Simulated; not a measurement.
# AgI2, a composed functional with spin-orbit coupling: a self-consistent calculation at fixed positions

Program: an electronic-structure code (development build), plane waves with its own PAW datasets. The cell is a crystal's, with a point defect. It was generated, and needn't be a real material.

## Input

Lengths are in Å, energies in eV and positions fractional. Keys for the starting density, mixing and convergence are left out.

```yaml
crystal:
  lattice:
    - [-3.101468, 6.278979, 3.25191]
    - [2.965288, 0.003104, 3.109522]
    - [3.064994, 3.169554, -0.096602]
  atoms:
    - { symbol: Ag, position: [0.631006, 0.873665, 0.257542] }
    - { symbol: I, position: [0.996263, 0.996545, 0.012934] }
    - { symbol: I, position: [0.499876, 0.492671, 0.99134] }
kpoints:
  mp_grid: { grid: [2, 3, 3], shift: [0, 0, 0] }
magnetization:
  noncollinear: true
  spin_orbit: true
scf:
  occupations: { method: cold, width: 0.2636 }
hamiltonian:
  pseudopotentials: { kind: paw_fr }
  xc:
    exchange: hjs_pbesol
    correlation: pbesol
    exx: { coeff: 0.207, omega: 0.272 }
basis:
  ecutwfc: 420
```

## Result

The hybrid ran on the mesh above. Its free energy and density were then corrected to a 3×5×5 mesh, by adding the change that a PBEsol run showed between the two meshes.

- Free energy: -22445.1976 eV per cell, -7481.7325 eV per atom (its zero depends on the PAW datasets)
- Valence electrons: 53
- k-points at the start of the run: 10
- Spin: spinor wavefunctions, with every site's spin moment under 0.01 μB

Electrons near each atom are the smooth valence density's integral over a sphere (radii in Å: Ag 1.40, I 1.40). The spheres may overlap, only waves up to 11 Å⁻¹ are summed, and the values aren't ionic charges.

| Atom | Electrons |
|---|---|
| Ag 1 | 18.10 |
| I 2 | 14.97 |
| I 3 | 15.10 |

Long-wave Fourier components of the smooth valence density, as its integral over the cell times exp(-iG·r), in electrons:

| h k l | d, Å | Re | Im |
|---|---|---|---|
| 1 0 0 | 7.313 | -11.9 | 13.2 |
| 1 0 1 | 3.833 | 11.1 | 8.05 |
| 0 1 0 | 3.774 | 10.1 | 10.0 |
| 0 0 1 | 3.701 | 22.8 | -14.6 |
| 2 0 0 | 3.657 | 22.3 | -13.6 |
| 0 1 1 | 3.655 | 9.67 | -12.3 |
| 1 1 1 | 3.551 | 24.0 | 14.7 |
| 1 -1 0 | 3.545 | 23.6 | 13.5 |
| 1 1 0 | 3.190 | 8.01 | 1.37 |
| 2 0 1 | 3.154 | 8.00 | 1.83 |
| 1 -1 -1 | 3.046 | 7.56 | -0.19 |
| 1 0 -1 | 2.945 | -8.79 | -7.31 |
| 2 1 1 | 2.873 | -9.55 | -8.69 |
| 2 -1 0 | 2.814 | -9.20 | -7.09 |

A later search on this cell and these settings reached a state 11 meV per atom lower, so the state above isn't the ground state.
